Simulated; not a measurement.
# Na2GeSe4, a composed functional: a self-consistent calculation at fixed positions

Program: an electronic-structure code (development build), plane waves with its own PAW datasets. The cell is a known structure type with other elements put in, at an estimated volume. It was generated, and needn't be a real material.

## Input

Lengths are in Å, energies in eV and positions fractional. Keys for the starting density, mixing and convergence are left out.

```yaml
crystal:
  lattice:
    - [0.0, 5.51251, 0.0]
    - [5.51251, 0.0, 0.0]
    - [2.756255, 2.756255, -5.464323]
  atoms:
    - { symbol: Na, position: [0.75, 0.25, 0.5] }
    - { symbol: Na, position: [0.5, 0.5, 0.0] }
    - { symbol: Ge, position: [0.25, 0.75, 0.5] }
    - { symbol: Se, position: [0.1197, 0.6891, 0.2354] }
    - { symbol: Se, position: [0.3109, 0.3551, 0.7646] }
    - { symbol: Se, position: [0.6449, 0.0755, 0.2354] }
    - { symbol: Se, position: [0.9245, 0.8803, 0.7646] }
kpoints:
  mp_grid: { grid: [4, 4, 4], shift: [0.0, 0.0, 0.0] }
magnetization:
  spin_polarized: false
scf:
  occupations: { method: tetrahedron }
  lower_state_search: "off"
hamiltonian:
  pseudopotentials: { kind: paw }
  xc: { exchange: r2scan, correlation: pbe }
basis:
  ecutwfc: 500
```

## Result

- Free energy: -29192.1354 eV per cell, -4170.3051 eV per atom (its zero depends on the PAW datasets)
- Valence electrons: 96
- k-points at the start of the run: 14
- Spin: not polarised

Electrons near each atom are the smooth valence density's integral over a sphere (radii in Å: Na 1.40, Ge 1.40, Se 1.40). The spheres may overlap, only waves up to 11 Å⁻¹ are summed, and the values aren't ionic charges.

| Atom | Electrons |
|---|---|
| Na 1 | 8.61 |
| Na 2 | 8.58 |
| Ge 3 | 13.32 |
| Se 4 | 15.05 |
| Se 5 | 15.05 |
| Se 6 | 15.05 |
| Se 7 | 15.05 |

Long-wave Fourier components of the smooth valence density, as its integral over the cell times exp(-iG·r), in electrons:

| h k l | d, Å | Re | Im |
|---|---|---|---|
| 0 0 1 | 5.464 | -6.99 | 0.00 |
| 0 1 0 | 4.922 | 0.90 | 8.95 |
| 0 1 1 | 4.922 | 0.90 | -8.95 |
| 1 0 0 | 4.922 | 0.90 | -8.95 |
| 1 0 1 | 4.922 | 0.90 | 8.95 |
| 1 1 1 | 3.898 | -9.49 | 0.00 |
| 1 -1 0 | 3.898 | -9.49 | 0.00 |
| 1 1 0 | 3.173 | 23.6 | 42.1 |
| 1 1 2 | 3.173 | 23.6 | -42.1 |
| 1 -1 1 | 3.173 | 23.6 | 42.1 |
| 1 -1 -1 | 3.173 | 23.6 | -42.1 |
| 0 1 2 | 3.039 | -12.4 | -1.91 |
| 0 1 -1 | 3.039 | -12.4 | 1.91 |
| 1 0 2 | 3.039 | -12.4 | 1.91 |

This state isn't known to be the ground state.
